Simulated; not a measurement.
# Cd2CaP2Rh2Li2Ga4, PBEsol: a self-consistent calculation at fixed positions

Program: an electronic-structure code (development build), plane waves with its own PAW datasets. The cell is a stack of two films. It was generated, and needn't be a real material.

## Input

Lengths are in Å, energies in eV and positions fractional. Keys for the starting density, mixing and convergence are left out.

```yaml
crystal:
  lattice:
    - [4.219653, -0.009462, 0.03447]
    - [2.101632, 3.690026, 0.001144]
    - [0.119538, -0.064433, 14.783901]
  atoms:
    - { symbol: Cd, position: [0.748164, 0.499637, 0.248603] }
    - { symbol: Cd, position: [0.08432, 0.854892, 0.11636] }
    - { symbol: Ca, position: [0.400457, 0.178801, 0.429507] }
    - { symbol: P, position: [0.731004, 0.514096, 0.062852] }
    - { symbol: P, position: [0.083938, 0.836821, 0.316476] }
    - { symbol: Rh, position: [0.087939, 0.834695, 0.589259] }
    - { symbol: Rh, position: [0.442532, 0.145441, 0.826704] }
    - { symbol: Li, position: [0.739677, 0.522403, 0.701986] }
    - { symbol: Li, position: [0.081415, 0.877481, 0.931561] }
    - { symbol: Ga, position: [0.461777, 0.156996, 0.641545] }
    - { symbol: Ga, position: [0.770042, 0.488172, 0.885661] }
    - { symbol: Ga, position: [0.757458, 0.504226, 0.526072] }
    - { symbol: Ga, position: [0.093232, 0.801278, 0.774532] }
kpoints:
  mp_grid: { grid: [5, 5, 2], shift: [0.5, 0.0, 0.0] }
magnetization:
  spin_polarized: false
scf:
  occupations: { method: methfessel_paxton, width: 0.0284 }
  lower_state_search: "off"
hamiltonian:
  pseudopotentials: { kind: paw }
  xc: pbesol
basis:
  ecutwfc: 420
```

## Result

- Free energy: -47703.1021 eV per cell, -3669.4694 eV per atom (its zero depends on the PAW datasets)
- Energy extrapolated to zero smearing: -47703.1022 eV per cell
- Valence electrons: 152
- k-points at the start of the run: 26
- Spin: not polarised

Electrons near each atom are the smooth valence density's integral over a sphere (radii in Å: Cd 1.40, Ca 1.40, P 1.39, Rh 1.40, Li 1.40, Ga 1.40). The spheres may overlap, only waves up to 11 Å⁻¹ are summed, and the values aren't ionic charges.

| Atom | Electrons |
|---|---|
| Cd 1 | 18.77 |
| Cd 2 | 18.86 |
| Ca 3 | 8.54 |
| P 4 | 4.46 |
| P 5 | 4.42 |
| Rh 6 | 16.40 |
| Rh 7 | 16.44 |
| Li 8 | 3.13 |
| Li 9 | 3.02 |
| Ga 10 | 12.22 |
| Ga 11 | 12.16 |
| Ga 12 | 12.18 |
| Ga 13 | 12.23 |

Long-wave Fourier components of the smooth valence density, as its integral over the cell times exp(-iG·r), in electrons:

| h k l | d, Å | Re | Im |
|---|---|---|---|
| 0 0 1 | 14.782 | -5.15 | 17.5 |
| 0 0 2 | 7.391 | -14.3 | -12.6 |
| 0 0 3 | 4.927 | -28.6 | 16.3 |
| 0 0 4 | 3.696 | -15.6 | -24.1 |
| 0 1 0 | 3.695 | -2.18 | 11.7 |
| 1 0 0 | 3.671 | 10.4 | 7.05 |
| 1 1 0 | 3.657 | 12.3 | -3.88 |
| 0 1 -1 | 3.592 | -6.14 | -8.32 |
| 1 0 1 | 3.578 | 21.3 | -9.62 |
| 0 1 1 | 3.577 | 8.00 | 22.1 |
| 1 1 1 | 3.558 | -11.3 | -13.4 |
| 1 0 -1 | 3.547 | -4.41 | 11.2 |
| 1 1 -1 | 3.542 | 28.2 | 6.97 |
| 0 1 -2 | 3.316 | -18.7 | 12.0 |

This state isn't known to be the ground state.
